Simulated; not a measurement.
# TiF3Hg, PBE: a self-consistent calculation at fixed positions

Program: an electronic-structure code (development build), plane waves with its own PAW datasets. The cell is a known structure type with other elements put in, at an estimated volume. It was generated, and needn't be a real material.

## Input

Lengths are in Å, energies in eV and positions fractional. Keys for the starting density, mixing and convergence are left out.

```yaml
crystal:
  lattice:
    - [4.231954, 0.0, 0.0]
    - [0.0, 4.231954, 0.0]
    - [0.0, 0.0, 4.231954]
  atoms:
    - { symbol: Ti, position: [0.0, 0.0, 0.0] }
    - { symbol: F, position: [0.5, 0.0, 0.0] }
    - { symbol: F, position: [0.0, 0.5, 0.0] }
    - { symbol: F, position: [0.0, 0.0, 0.5] }
    - { symbol: Hg, position: [0.5, 0.5, 0.5] }
kpoints:
  mp_grid: { grid: [4, 4, 4], shift: [0.5, 0.5, 0.5] }
magnetization:
  spin_polarized: false
scf:
  occupations: { method: fermi_dirac }
  lower_state_search: "off"
hamiltonian:
  pseudopotentials: { kind: paw }
  xc: pbe
basis:
  ecutwfc: 420
```

## Result

- Free energy: -18741.2114 eV per cell, -3748.2423 eV per atom (its zero depends on the PAW datasets)
- Energy extrapolated to zero smearing: -18741.1306 eV per cell
- Valence electrons: 53
- k-points at the start of the run: 4
- Spin: not polarised

Electrons near each atom are the smooth valence density's integral over a sphere (radii in Å: Ti 1.40, F 0.96, Hg 1.40). The spheres may overlap, only waves up to 11 Å⁻¹ are summed, and the values aren't ionic charges.

| Atom | Electrons |
|---|---|
| Ti 1 | 10.68 |
| F 2 | 6.68 |
| F 3 | 6.68 |
| F 4 | 6.68 |
| Hg 5 | 18.55 |

Long-wave Fourier components of the smooth valence density, as its integral over the cell times exp(-iG·r), in electrons:

| h k l | d, Å | Re | Im |
|---|---|---|---|
| 0 0 1 | 4.232 | -0.72 | 0.00 |
| 0 1 0 | 4.232 | -0.72 | 0.00 |
| 1 0 0 | 4.232 | -0.72 | 0.00 |
| 0 1 1 | 2.992 | 14.2 | 0.00 |
| 0 1 -1 | 2.992 | 14.2 | 0.00 |
| 1 0 1 | 2.992 | 14.2 | 0.00 |
| 1 0 -1 | 2.992 | 14.2 | 0.00 |
| 1 1 0 | 2.992 | 14.2 | 0.00 |
| 1 -1 0 | 2.992 | 14.2 | 0.00 |
| 1 1 1 | 2.443 | -18.6 | 0.00 |
| 1 1 -1 | 2.443 | -18.6 | 0.00 |
| 1 -1 1 | 2.443 | -18.6 | 0.00 |
| 1 -1 -1 | 2.443 | -18.6 | 0.00 |
| 0 0 2 | 2.116 | 26.4 | 0.00 |

This state isn't known to be the ground state.
